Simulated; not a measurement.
# O4V2Sr2, r2SCAN +U with spin-orbit coupling: a self-consistent calculation at fixed positions

Program: an electronic-structure code (development build), plane waves with its own PAW datasets. The cell is a known structure type with other elements put in, at an estimated volume. It was generated, and needn't be a real material.

## Input

Lengths are in Å, energies in eV and positions fractional. Keys for the starting density, mixing and convergence are left out.

```yaml
crystal:
  lattice:
    - [3.56638, 0.0, 0.0]
    - [1.78319, -8.146662, 0.0]
    - [0.0, 0.0, -3.877889]
  atoms:
    - { symbol: O, position: [0.942, 0.116, 0.75] }
    - { symbol: O, position: [0.058, 0.884, 0.25] }
    - { symbol: O, position: [0.181, 0.638, 0.75] }
    - { symbol: O, position: [0.819, 0.362, 0.25] }
    - { symbol: V, position: [0.062, 0.876, 0.75], spin: 2, spin_axis: [0.0, 0.0, -1.0] }
    - { symbol: V, position: [0.938, 0.124, 0.25], spin: -2, spin_axis: [0.0, 0.0, -1.0] }
    - { symbol: Sr, position: [0.32, 0.36, 0.75] }
    - { symbol: Sr, position: [0.68, 0.64, 0.25] }
kpoints:
  mp_grid: { grid: [5, 3, 5], shift: [0.0, 0.5, 0.0] }
magnetization:
  noncollinear: true
  spin_orbit: true
scf:
  occupations: { method: fermi_dirac, width: 0.0107 }
hamiltonian:
  pseudopotentials: { kind: paw_fr }
  xc: r2scan
  hubbard:
    projectors: all-electron-ortho-atomic
    sites: [{ species: V, l: d, u_eff: 2.31 }]
basis:
  ecutwfc: 500
```

## Result

- Free energy: -15214.1519 eV per cell, -1901.7690 eV per atom (its zero depends on the PAW datasets)
- Energy extrapolated to zero smearing: -15214.1519 eV per cell
- Valence electrons: 70
- k-points at the start of the run: 75 (the crystal's symmetry wasn't imposed)
- Spin: spinor wavefunctions
- Total spin moment of the cell: about (0.0, 0.0, 0.0) μB

Electrons near each atom are the smooth valence density's integral over a sphere (radii in Å: O 0.95, V 1.40, Sr 1.40). The spheres may overlap, only waves up to 11 Å⁻¹ are summed, and the values aren't ionic charges. The spin moments are the program's own, under a smooth weight round each atom that overlaps its neighbours', so an atom can show some of a neighbour's spin and they needn't add up to the total.

| Atom | Electrons | Spin moment (x, y, z), μB |
|---|---|---|
| O 1 | 5.86 | 0.00, 0.00, 0.13 |
| O 2 | 5.86 | 0.00, 0.00, -0.13 |
| O 3 | 5.77 | 0.00, 0.00, -0.13 |
| O 4 | 5.77 | 0.00, 0.00, 0.13 |
| V 5 | 12.90 | 0.00, 0.00, -2.17 |
| V 6 | 12.90 | 0.00, 0.00, 2.17 |
| Sr 7 | 8.21 | 0.00, 0.00, 0.03 |
| Sr 8 | 8.21 | 0.00, 0.00, -0.03 |

Eigenvalues of the Hubbard occupation matrices (spin and orbital together):

- V 5 3d: 0.05 0.06 0.07 0.10 0.12 0.20 0.24 0.78 0.97 0.98
- V 6 3d: 0.05 0.06 0.07 0.10 0.12 0.20 0.24 0.78 0.97 0.98

Long-wave Fourier components of the smooth valence density, as its integral over the cell times exp(-iG·r), in electrons:

| h k l | d, Å | Re | Im |
|---|---|---|---|
| 0 1 0 | 8.147 | 7.14 | 0.00 |
| 0 2 0 | 4.073 | -2.67 | 0.00 |
| 0 1 1 | 3.501 | -5.42 | -0.03 |
| 0 1 -1 | 3.501 | 5.42 | -0.03 |
| 1 0 0 | 3.484 | 25.6 | 0.00 |
| 1 1 0 | 3.484 | 25.7 | 0.00 |
| 1 2 0 | 2.981 | 10.8 | 0.00 |
| 1 -1 0 | 2.981 | 10.7 | 0.00 |
| 0 2 1 | 2.809 | -7.01 | 0.00 |
| 0 2 -1 | 2.809 | 7.01 | 0.00 |
| 0 3 0 | 2.716 | -1.17 | 0.00 |
| 1 0 1 | 2.592 | 17.3 | -0.12 |
| 1 0 -1 | 2.592 | -17.3 | -0.12 |
| 1 1 1 | 2.592 | -17.3 | -0.13 |

This state isn't known to be the ground state.
